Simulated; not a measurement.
# BaB2O5Cu, PBE: a self-consistent calculation at fixed positions

Program: an electronic-structure code (development build), plane waves with its own PAW datasets. The cell matches entry 1510883 of the Crystallography Open Database, at 0.972 times its volume per atom.

## Input

Lengths are in Å, energies in eV and positions fractional. Keys for the starting density, mixing and convergence are left out.

```yaml
crystal:
  lattice:
    - [3.211592, 4.538819, 0.0]
    - [3.211592, -4.538819, 0.0]
    - [0.420681, 0.0, -3.910585]
  atoms:
    - { symbol: Ba, position: [0.0, 0.0, 0.0] }
    - { symbol: B, position: [0.4879, 0.8705, 0.6] }
    - { symbol: B, position: [0.1295, 0.5121, 0.4] }
    - { symbol: O, position: [0.238, 0.762, 0.5] }
    - { symbol: O, position: [0.5411, 0.0853, 0.757] }
    - { symbol: O, position: [0.9147, 0.4589, 0.243] }
    - { symbol: O, position: [0.6666, 0.7608, 0.535] }
    - { symbol: O, position: [0.2392, 0.3334, 0.465] }
    - { symbol: Cu, position: [0.5898, 0.4102, 0.5] }
kpoints:
  mp_grid: { grid: [4, 4, 5], shift: [0.5, 0.5, 0.5] }
magnetization:
  spin_polarized: false
scf:
  occupations: { method: fermi_dirac }
  lower_state_search: "off"
hamiltonian:
  pseudopotentials: { kind: paw }
  xc: pbe
basis:
  ecutwfc: 420
```

## Result

- Free energy: -15730.8250 eV per cell, -1747.8694 eV per atom (its zero depends on the PAW datasets)
- Energy extrapolated to zero smearing: -15730.7619 eV per cell
- Valence electrons: 65
- k-points at the start of the run: 26
- Spin: not polarised

Electrons near each atom are the smooth valence density's integral over a sphere (radii in Å: Ba 1.40, B 1.15, O 0.95, Cu 1.40). The spheres may overlap, only waves up to 11 Å⁻¹ are summed, and the values aren't ionic charges.

| Atom | Electrons |
|---|---|
| Ba 1 | 7.37 |
| B 2 | 5.56 |
| B 3 | 5.56 |
| O 4 | 6.01 |
| O 5 | 5.89 |
| O 6 | 5.89 |
| O 7 | 5.91 |
| O 8 | 5.91 |
| Cu 9 | 19.29 |

Long-wave Fourier components of the smooth valence density, as its integral over the cell times exp(-iG·r), in electrons:

| h k l | d, Å | Re | Im |
|---|---|---|---|
| 0 1 0 | 5.223 | -11.0 | -5.51 |
| 1 0 0 | 5.223 | -11.0 | 5.51 |
| 1 -1 0 | 4.539 | 3.50 | -10.2 |
| 0 0 1 | 3.911 | -28.2 | 0.00 |
| 0 1 1 | 3.271 | 17.4 | 12.2 |
| 1 0 1 | 3.271 | 17.4 | -12.2 |
| 1 1 0 | 3.193 | 6.69 | 0.00 |
| 0 1 -1 | 3.007 | 18.7 | -8.41 |
| 1 0 -1 | 3.007 | 18.7 | 8.41 |
| 1 -1 1 | 2.963 | -4.69 | 7.34 |
| 1 -1 -1 | 2.963 | -4.69 | 7.34 |
| 1 -2 0 | 2.735 | 4.42 | 13.7 |
| 2 -1 0 | 2.735 | 4.42 | 13.7 |
| 1 1 1 | 2.614 | -11.4 | 0.00 |

This state isn't known to be the ground state.
